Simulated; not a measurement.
# K4Ag2P2, a composed functional: a self-consistent calculation at fixed positions

Program: an electronic-structure code (development build), plane waves with its own PAW datasets. The cell is a known structure type with other elements put in, then strained and with its atoms displaced. It was generated, and needn't be a real material.

## Input

Lengths are in Å, energies in eV and positions fractional. Keys for the starting density, mixing and convergence are left out.

```yaml
crystal:
  lattice:
    - [4.836493, 3.871674, -0.066798]
    - [4.795828, -3.820227, -0.010734]
    - [0.046582, 0.042614, -5.979826]
  atoms:
    - { symbol: K, position: [0.672907, 0.974855, 0.711705] }
    - { symbol: K, position: [0.322285, 0.025184, 0.241263] }
    - { symbol: K, position: [0.974273, 0.716726, 0.218783] }
    - { symbol: K, position: [0.054476, 0.293525, 0.737296] }
    - { symbol: Ag, position: [0.528158, 0.48887, 0.028963] }
    - { symbol: Ag, position: [0.490698, 0.53751, 0.523474] }
    - { symbol: P, position: [0.219624, 0.816306, 0.766602] }
    - { symbol: P, position: [0.750285, 0.236637, 0.281711] }
kpoints:
  mp_grid: { grid: [3, 3, 3], shift: [0.5, 0.5, 0.5] }
magnetization:
  spin_polarized: false
scf:
  occupations: { method: fermi_dirac, width: 0.0799 }
  lower_state_search: "off"
hamiltonian:
  pseudopotentials: { kind: paw }
  xc: { exchange: b88, correlation: lyp }
basis:
  ecutwfc: 420
```

## Result

- Free energy: -22907.8157 eV per cell, -2863.4770 eV per atom (its zero depends on the PAW datasets)
- Energy extrapolated to zero smearing: -22907.8157 eV per cell
- Valence electrons: 84
- k-points at the start of the run: 14
- Spin: not polarised

Electrons near each atom are the smooth valence density's integral over a sphere (radii in Å: K 1.40, Ag 1.40, P 1.39). The spheres may overlap, only waves up to 11 Å⁻¹ are summed, and the values aren't ionic charges.

| Atom | Electrons |
|---|---|
| K 1 | 7.88 |
| K 2 | 7.88 |
| K 3 | 7.86 |
| K 4 | 7.88 |
| Ag 5 | 18.08 |
| Ag 6 | 18.08 |
| P 7 | 4.38 |
| P 8 | 4.46 |

Long-wave Fourier components of the smooth valence density, as the integral over the cell of the density times exp(-iG·r), in electrons:

| h k l | d, Å | Re | Im |
|---|---|---|---|
| 1 0 0 | 6.041 | -25.3 | 0.63 |
| 0 1 0 | 5.979 | -20.3 | 2.60 |
| 0 0 1 | 5.979 | -0.99 | -0.55 |
| 1 1 0 | 4.816 | 24.4 | -4.40 |
| 1 0 1 | 4.295 | 0.51 | 2.07 |
| 0 1 -1 | 4.231 | -5.04 | -3.23 |
| 0 1 1 | 4.225 | 2.05 | -1.21 |
| 1 0 -1 | 4.205 | 2.90 | 0.45 |
| 1 -1 0 | 3.845 | 19.3 | -0.84 |
| 1 1 1 | 3.780 | 2.06 | -0.95 |
| 1 1 -1 | 3.722 | -1.37 | 2.85 |
| 1 -1 1 | 3.256 | -19.9 | -9.83 |
| 1 -1 -1 | 3.213 | 20.8 | -10.5 |
| 2 0 0 | 3.020 | 23.8 | -5.36 |

This state isn't known to be the ground state.
